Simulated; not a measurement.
# Cs2CdCl4, LDA: a self-consistent calculation at fixed positions

Program: an electronic-structure code (development build), plane waves with its own PAW datasets. The cell is disordered. It was generated, and needn't be a real material.

## Input

Lengths are in Å, energies in eV and positions fractional. Keys for the starting density, mixing and convergence are left out.

```yaml
crystal:
  lattice:
    - [5.490381, -0.505211, 0.311525]
    - [-1.331128, 7.340232, -0.38813]
    - [0.178832, 0.730993, 6.407881]
  atoms:
    - { symbol: Cs, position: [0.253688, 0.324331, 0.723099] }
    - { symbol: Cs, position: [0.516585, 0.901458, 0.057102] }
    - { symbol: Cd, position: [0.773399, 0.409126, 0.0478] }
    - { symbol: Cl, position: [0.784565, 0.41259, 0.442242] }
    - { symbol: Cl, position: [0.11928, 0.695418, 0.468109] }
    - { symbol: Cl, position: [0.704978, 0.78025, 0.53045] }
    - { symbol: Cl, position: [0.97473, 0.745305, 0.823858] }
kpoints:
  mp_grid: { grid: [4, 3, 3], shift: [0.5, 0.0, 0.0] }
magnetization:
  spin_polarized: false
scf:
  occupations: { method: cold, width: 0.1946 }
  lower_state_search: "off"
hamiltonian:
  pseudopotentials: { kind: paw }
  xc: lda
basis:
  ecutwfc: 420
```

## Result

- Free energy: -23307.3110 eV per cell, -3329.6159 eV per atom (its zero depends on the PAW datasets)
- Energy extrapolated to zero smearing: -23307.3173 eV per cell
- Valence electrons: 66
- k-points at the start of the run: 18
- Spin: not polarised

Electrons near each atom are the smooth valence density's integral over a sphere (radii in Å: Cs 1.40, Cd 1.40, Cl 1.28). The spheres may overlap, only waves up to 11 Å⁻¹ are summed, and the values aren't ionic charges.

| Atom | Electrons |
|---|---|
| Cs 1 | 6.67 |
| Cs 2 | 6.68 |
| Cd 3 | 18.66 |
| Cl 4 | 6.18 |
| Cl 5 | 6.14 |
| Cl 6 | 6.11 |
| Cl 7 | 6.18 |

Long-wave Fourier components of the smooth valence density, as its integral over the cell times exp(-iG·r), in electrons:

| h k l | d, Å | Re | Im |
|---|---|---|---|
| 0 1 0 | 7.171 | -19.3 | 2.98 |
| 0 0 1 | 6.415 | 7.51 | 2.18 |
| 1 0 0 | 5.295 | 5.64 | 19.8 |
| 0 1 1 | 4.977 | -6.08 | -7.86 |
| 1 -1 0 | 4.962 | -13.5 | -15.8 |
| 0 1 -1 | 4.607 | -1.47 | -11.9 |
| 1 0 1 | 4.280 | 6.02 | 15.0 |
| 1 -1 1 | 3.987 | -12.8 | 3.90 |
| 1 0 -1 | 3.912 | -11.5 | 7.07 |
| 1 -1 -1 | 3.865 | -8.14 | -19.3 |
| 1 1 0 | 3.790 | -3.23 | -10.1 |
| 0 2 0 | 3.586 | -4.74 | 23.3 |
| 1 -2 0 | 3.441 | 12.1 | 11.5 |
| 1 1 1 | 3.427 | -6.47 | -18.7 |

This state isn't known to be the ground state.
